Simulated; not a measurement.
# Te2Ce4O4, PBE: a self-consistent calculation at fixed positions

Program: an electronic-structure code (development build), plane waves with its own PAW datasets. The cell is strained, with displaced atoms. It was generated, and needn't be a real material.

## Input

Lengths are in Å, energies in eV and positions fractional. Keys for the starting density, mixing and convergence are left out.

```yaml
crystal:
  lattice:
    - [-2.098316, 2.036686, 6.806965]
    - [4.100978, 0.009379, -0.033113]
    - [0.018758, 8.322364, -0.049453]
  atoms:
    - { symbol: Te, position: [0.994232, 0.993468, 0.994932] }
    - { symbol: Te, position: [0.007624, 0.997574, 0.504679] }
    - { symbol: Ce, position: [0.685673, 0.368319, 0.324535] }
    - { symbol: Ce, position: [0.672905, 0.361944, 0.822809] }
    - { symbol: Ce, position: [0.32237, 0.681837, 0.162639] }
    - { symbol: Ce, position: [0.311161, 0.673682, 0.666039] }
    - { symbol: O, position: [0.483259, 0.758619, 0.89106] }
    - { symbol: O, position: [0.494955, 0.774994, 0.390917] }
    - { symbol: O, position: [0.498259, 0.265421, 0.636587] }
    - { symbol: O, position: [0.503733, 0.237458, 0.125246] }
kpoints:
  mp_grid: { grid: [3, 5, 3], shift: [0.5, 0.0, 0.0] }
magnetization:
  spin_polarized: false
scf:
  occupations: { method: fermi_dirac }
  lower_state_search: "off"
hamiltonian:
  pseudopotentials: { kind: paw }
  xc: pbe
basis:
  ecutwfc: 420
```

## Result

- Free energy: -42549.8194 eV per cell, -4254.9819 eV per atom (its zero depends on the PAW datasets)
- Energy extrapolated to zero smearing: -42549.2390 eV per cell
- Valence electrons: 104
- k-points at the start of the run: 23
- Spin: not polarised

Electrons near each atom are the smooth valence density's integral over a sphere (radii in Å: Te 1.40, Ce 1.40, O 0.95). The spheres may overlap, only waves up to 11 Å⁻¹ are summed, and the values aren't ionic charges.

| Atom | Electrons |
|---|---|
| Te 1 | 14.14 |
| Te 2 | 14.15 |
| Ce 3 | 9.28 |
| Ce 4 | 9.35 |
| Ce 5 | 9.37 |
| Ce 6 | 9.32 |
| O 7 | 5.68 |
| O 8 | 5.66 |
| O 9 | 5.68 |
| O 10 | 5.67 |

Long-wave Fourier components of the smooth valence density, as the integral over the cell of the density times exp(-iG·r), in electrons:

| h k l | d, Å | Re | Im |
|---|---|---|---|
| 0 0 1 | 7.984 | 0.40 | 1.35 |
| 1 0 0 | 6.802 | -10.5 | -1.10 |
| 1 0 1 | 6.096 | 0.07 | 1.20 |
| 1 0 -1 | 4.579 | -1.63 | 0.28 |
| 0 0 2 | 3.992 | 10.2 | -1.20 |
| 1 0 2 | 3.966 | 8.32 | -1.28 |
| 1 -1 0 | 3.943 | 7.70 | -2.94 |
| 0 1 0 | 3.909 | 9.62 | 2.61 |
| 1 -1 1 | 3.643 | -0.10 | 2.13 |
| 0 1 1 | 3.642 | 0.82 | -0.26 |
| 2 0 1 | 3.506 | 1.07 | 3.16 |
| 1 -1 -1 | 3.437 | -0.86 | -1.05 |
| 2 0 0 | 3.401 | 25.9 | 0.62 |
| 0 1 -1 | 3.393 | -0.02 | 0.62 |

This state isn't known to be the ground state. Spin polarisation was switched off, and a magnetic state may lie much lower.
